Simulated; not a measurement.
# SmP, PBE +U: a self-consistent calculation at fixed positions

Program: an electronic-structure code (development build), plane waves with its own PAW datasets. The cell is strained, with displaced atoms. It was generated, and needn't be a real material.

## Input

Lengths are in Å, energies in eV and positions fractional. Keys for the starting density, mixing and convergence are left out.

```yaml
crystal:
  lattice:
    - [0.012148, 2.952111, 2.931365]
    - [2.932189, 0.01863, 2.924883]
    - [2.929636, 2.943076, 0.021183]
  atoms:
    - { symbol: Sm, position: [0.030538, 0.930536, 0.961882], spin: 5.0 }
    - { symbol: P, position: [0.500635, 0.52352, 0.573054] }
kpoints:
  mp_grid: { grid: [5, 5, 5], shift: [0.0, 0.5, 0.5] }
magnetization:
  spin_polarized: true
scf:
  occupations: { method: fermi_dirac }
hamiltonian:
  pseudopotentials: { kind: paw }
  xc: pbe
  hubbard:
    projectors: all-electron-ortho-atomic
    sites: [{ species: Sm, l: f, u_eff: 3.33 }]
basis:
  ecutwfc: 420
```

## Result

- Free energy: -9000.9277 eV per cell, -4500.4638 eV per atom (its zero depends on the PAW datasets)
- Energy extrapolated to zero smearing: -9000.9114 eV per cell
- Valence electrons: 21
- k-points at the start of the run: 63
- Spin: collinear
- Total spin moment of the cell: about 5.1 μB

Electrons near each atom are the smooth valence density's integral over a sphere (radii in Å: Sm 1.40, P 1.39). The spheres may overlap, only waves up to 11 Å⁻¹ are summed, and the values aren't ionic charges. The spin moments are the program's own, from other spheres that don't overlap.

| Atom | Electrons | Spin moment, μB |
|---|---|---|
| Sm 1 | 13.81 | 5.01 |
| P 2 | 4.76 | -0.09 |

Eigenvalues of the Hubbard occupation matrices (spin up; spin down):

- Sm 1 4f: 0.04 0.19 0.99 1.00 1.00 1.00 1.00; 0.00 0.00 0.00 0.01 0.01 0.01 0.01

Long-wave Fourier components of the smooth valence density, as its integral over the cell times exp(-iG·r), in electrons:

| h k l | d, Å | Re | Im |
|---|---|---|---|
| 1 1 1 | 3.400 | 6.61 | 5.93 |
| 1 0 0 | 3.381 | 7.07 | -1.84 |
| 0 1 0 | 3.371 | 6.37 | 4.43 |
| 0 0 1 | 3.367 | 7.21 | 3.34 |
| 1 0 1 | 2.938 | 10.0 | -0.42 |
| 0 1 1 | 2.925 | 7.92 | 4.15 |
| 1 1 0 | 2.917 | 9.90 | 1.76 |
| 2 1 1 | 2.080 | 5.56 | 1.33 |
| 1 1 2 | 2.076 | 4.21 | 3.21 |
| 1 2 1 | 2.071 | 3.50 | 3.98 |
| 1 -1 0 | 2.070 | 4.68 | -3.06 |
| 0 1 -1 | 2.061 | 5.62 | 1.17 |
| 1 0 -1 | 2.060 | 5.11 | -2.04 |
| 2 1 2 | 1.777 | 3.52 | 2.10 |

This state isn't known to be the ground state. An open f shell has many self-consistent states, and a run often ends in a higher one.
